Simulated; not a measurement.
# Hg2As4Se8, r2SCAN: a self-consistent calculation at fixed positions

Program: an electronic-structure code (development build), plane waves with its own PAW datasets. The cell is a known structure type with other elements put in, at an estimated volume. It was generated, and needn't be a real material.

## Input

Lengths are in Å, energies in eV and positions fractional. Keys for the starting density, mixing and convergence are left out.

```yaml
crystal:
  lattice:
    - [0.0, 5.464313, 5.464313]
    - [5.464313, 0.0, 5.464313]
    - [5.464313, 5.464313, 0.0]
  atoms:
    - { symbol: Hg, position: [0.0, 0.0, 0.0] }
    - { symbol: Hg, position: [0.25, 0.25, 0.25] }
    - { symbol: As, position: [0.625, 0.625, 0.625] }
    - { symbol: As, position: [0.125, 0.625, 0.625] }
    - { symbol: As, position: [0.625, 0.625, 0.125] }
    - { symbol: As, position: [0.625, 0.125, 0.625] }
    - { symbol: Se, position: [0.388, 0.388, 0.388] }
    - { symbol: Se, position: [0.414, 0.862, 0.862] }
    - { symbol: Se, position: [0.388, 0.388, 0.836] }
    - { symbol: Se, position: [0.862, 0.414, 0.862] }
    - { symbol: Se, position: [0.836, 0.388, 0.388] }
    - { symbol: Se, position: [0.862, 0.862, 0.862] }
    - { symbol: Se, position: [0.388, 0.836, 0.388] }
    - { symbol: Se, position: [0.862, 0.862, 0.414] }
kpoints:
  mp_grid: { grid: [3, 3, 3], shift: [0.0, 0.0, 0.0] }
magnetization:
  spin_polarized: false
scf:
  occupations: { method: fermi_dirac }
  lower_state_search: "off"
hamiltonian:
  pseudopotentials: { kind: paw }
  xc: r2scan
basis:
  ecutwfc: 500
```

## Result

- Free energy: -90938.6029 eV per cell, -6495.6145 eV per atom (its zero depends on the PAW datasets)
- Energy extrapolated to zero smearing: -90938.5801 eV per cell
- Valence electrons: 228
- k-points at the start of the run: 4
- Spin: not polarised

Electrons near each atom are the smooth valence density's integral over a sphere (radii in Å: Hg 1.40, As 1.40, Se 1.40). The spheres may overlap, only waves up to 11 Å⁻¹ are summed, and the values aren't ionic charges.

| Atom | Electrons |
|---|---|
| Hg 1 | 18.62 |
| Hg 2 | 18.62 |
| As 3 | 13.99 |
| As 4 | 13.99 |
| As 5 | 13.99 |
| As 6 | 13.99 |
| Se 7 | 15.13 |
| Se 8 | 15.13 |
| Se 9 | 15.13 |
| Se 10 | 15.13 |
| Se 11 | 15.13 |
| Se 12 | 15.13 |
| Se 13 | 15.13 |
| Se 14 | 15.13 |

Long-wave Fourier components of the smooth valence density, as its integral over the cell times exp(-iG·r), in electrons:

| h k l | d, Å | Re | Im |
|---|---|---|---|
| 0 0 1 | 6.310 | -11.2 | 11.2 |
| 0 1 0 | 6.310 | -11.2 | 11.2 |
| 1 0 0 | 6.310 | -11.2 | 11.2 |
| 1 1 1 | 6.310 | -11.2 | -11.2 |
| 0 1 -1 | 3.864 | 32.1 | 0.00 |
| 1 0 -1 | 3.864 | 32.1 | 0.00 |
| 1 1 2 | 3.864 | 32.1 | 0.00 |
| 1 -1 0 | 3.864 | 32.1 | 0.00 |
| 1 2 1 | 3.864 | 32.1 | 0.00 |
| 2 1 1 | 3.864 | 32.1 | 0.00 |
| 0 1 2 | 3.295 | 25.6 | 25.6 |
| 0 2 1 | 3.295 | 25.6 | 25.6 |
| 1 0 2 | 3.295 | 25.6 | 25.6 |
| 1 1 -1 | 3.295 | 25.6 | -25.6 |

This state isn't known to be the ground state.
